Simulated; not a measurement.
# FeNi, PBE0: a self-consistent calculation at fixed positions

Program: an electronic-structure code (development build), plane waves with its own PAW datasets. The cell is a known structure type with other elements put in, at an estimated volume. It was generated, and needn't be a real material.

## Input

Lengths are in Å, energies in eV and positions fractional. Keys for the starting density, mixing and convergence are left out.

```yaml
crystal:
  lattice:
    - [2.806199, 0.0, 0.0]
    - [0.0, 2.806199, 0.0]
    - [0.0, 0.0, 2.806199]
  atoms:
    - { symbol: Fe, position: [0.5, 0.5, 0.5], spin: 4.0 }
    - { symbol: Ni, position: [0.0, 0.0, 0.0], spin: 2.0 }
kpoints:
  mp_grid: { grid: [6, 6, 6], shift: [0, 0, 0] }
magnetization:
  spin_polarized: true
scf:
  occupations: { method: fermi_dirac, width: 0.0304 }
hamiltonian:
  pseudopotentials: { kind: paw }
  xc: pbe0
basis:
  ecutwfc: 420
```

## Result

- Free energy: -10317.2442 eV per cell, -5158.6221 eV per atom (its zero depends on the PAW datasets)
- Energy extrapolated to zero smearing: -10317.2442 eV per cell
- Valence electrons: 34
- k-points at the start of the run: 20
- Spin: collinear
- Total spin moment of the cell: about 3.9 μB

Electrons near each atom are the smooth valence density's integral over a sphere (radii in Å: Fe 1.40, Ni 1.38). The spheres may overlap, only waves up to 11 Å⁻¹ are summed, and the values aren't ionic charges. The spin moments are the program's own, from other spheres that don't overlap.

| Atom | Electrons | Spin moment, μB |
|---|---|---|
| Fe 1 | 15.87 | 3.19 |
| Ni 2 | 18.09 | 0.91 |

Long-wave Fourier components of the smooth valence density, as the integral over the cell of the density times exp(-iG·r), in electrons:

| h k l | d, Å | Re | Im |
|---|---|---|---|
| 0 0 1 | 2.806 | 2.29 | 0.00 |
| 0 1 0 | 2.806 | 2.29 | 0.00 |
| 1 0 0 | 2.806 | 2.21 | 0.00 |
| 0 1 1 | 1.984 | 18.6 | 0.00 |
| 0 1 -1 | 1.984 | 18.8 | 0.00 |
| 1 0 1 | 1.984 | 18.7 | 0.00 |
| 1 0 -1 | 1.984 | 18.7 | 0.00 |
| 1 1 0 | 1.984 | 18.7 | 0.00 |
| 1 -1 0 | 1.984 | 18.7 | 0.00 |
| 1 1 1 | 1.620 | 1.99 | 0.00 |
| 1 1 -1 | 1.620 | 1.82 | 0.00 |
| 1 -1 1 | 1.620 | 1.82 | 0.00 |
| 1 -1 -1 | 1.620 | 1.99 | 0.00 |
| 0 0 2 | 1.403 | 12.5 | 0.00 |

This state isn't known to be the ground state.
